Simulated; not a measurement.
# Y2In2Ni2, r2SCAN with spin-orbit coupling: a self-consistent calculation at fixed positions

Program: an electronic-structure code (development build), plane waves with its own PAW datasets. The cell is a known structure type with other elements put in, at an estimated volume. It was generated, and needn't be a real material.

## Input

Lengths are in Å, energies in eV and positions fractional. Keys for the starting density, mixing and convergence are left out.

```yaml
crystal:
  lattice:
    - [3.111165, 3.111165, 6.22233]
    - [-3.111165, 3.111165, 0.0]
    - [3.111165, 3.111165, 0.0]
  atoms:
    - { symbol: "Y", position: [0.0, 0.5, 0.5] }
    - { symbol: "Y", position: [0.5, 0.0, 0.5] }
    - { symbol: In, position: [0.0, 0.0, 0.0] }
    - { symbol: In, position: [0.5, 0.5, 0.0] }
    - { symbol: Ni, position: [0.25, 0.0, 0.25], spin: 2, spin_axis: [0.70711, 0.70711, 0.0] }
    - { symbol: Ni, position: [0.75, 0.5, 0.25], spin: 2, spin_axis: [0.70711, 0.70711, 0.0] }
kpoints:
  mp_grid: { grid: [3, 4, 5], shift: [0.5, 0.0, 0.5] }
magnetization:
  noncollinear: true
  spin_orbit: true
scf:
  occupations: { method: fermi_dirac, width: 0.0641 }
hamiltonian:
  pseudopotentials: { kind: paw_fr }
  xc: r2scan
basis:
  ecutwfc: 500
```

## Result

- Free energy: -30604.0786 eV per cell, -5100.6798 eV per atom (its zero depends on the PAW datasets)
- Energy extrapolated to zero smearing: -30604.0217 eV per cell
- Valence electrons: 84
- k-points at the start of the run: 32
- Spin: spinor wavefunctions
- Total spin moment of the cell: about (0.7, 0.7, 0.0) μB

Electrons near each atom are the smooth valence density's integral over a sphere (radii in Å: Y 1.40, In 1.40, Ni 1.38). The spheres may overlap, only waves up to 11 Å⁻¹ are summed, and the values aren't ionic charges. The spin moments are the program's own, under a smooth weight round each atom that overlaps its neighbours', so an atom can show some of a neighbour's spin and they needn't add up to the total.

| Atom | Electrons | Spin moment (x, y, z), μB |
|---|---|---|
| Y 1 | 8.98 | 0.05, 0.05, 0.00 |
| Y 2 | 8.98 | 0.05, 0.05, 0.00 |
| In 3 | 11.67 | 0.04, 0.04, 0.00 |
| In 4 | 11.67 | 0.04, 0.04, 0.00 |
| Ni 5 | 17.88 | 0.11, 0.11, 0.00 |
| Ni 6 | 17.88 | 0.11, 0.11, 0.00 |

Long-wave Fourier components of the smooth valence density, as the integral over the cell of the density times exp(-iG·r), in electrons:

| h k l | d, Å | Re | Im |
|---|---|---|---|
| 0 0 1 | 3.592 | 4.85 | -29.5 |
| 1 1 0 | 3.592 | 4.86 | -29.5 |
| 1 -1 0 | 3.592 | 4.86 | -29.5 |
| 2 0 1 | 3.592 | 4.85 | 29.5 |
| 1 1 1 | 3.111 | -1.32 | 0.00 |
| 1 -1 1 | 3.111 | -1.32 | 0.00 |
| 2 0 0 | 3.111 | -1.32 | 0.01 |
| 0 2 0 | 2.200 | 40.1 | 0.00 |
| 1 1 -1 | 2.200 | 40.1 | 0.00 |
| 1 -1 -1 | 2.200 | 40.1 | 0.00 |
| 2 0 2 | 2.200 | 40.1 | 0.00 |
| 3 1 1 | 2.200 | 40.1 | 0.00 |
| 3 -1 1 | 2.200 | 40.1 | 0.00 |
| 0 2 1 | 1.876 | 3.56 | -19.7 |

This state isn't known to be the ground state.
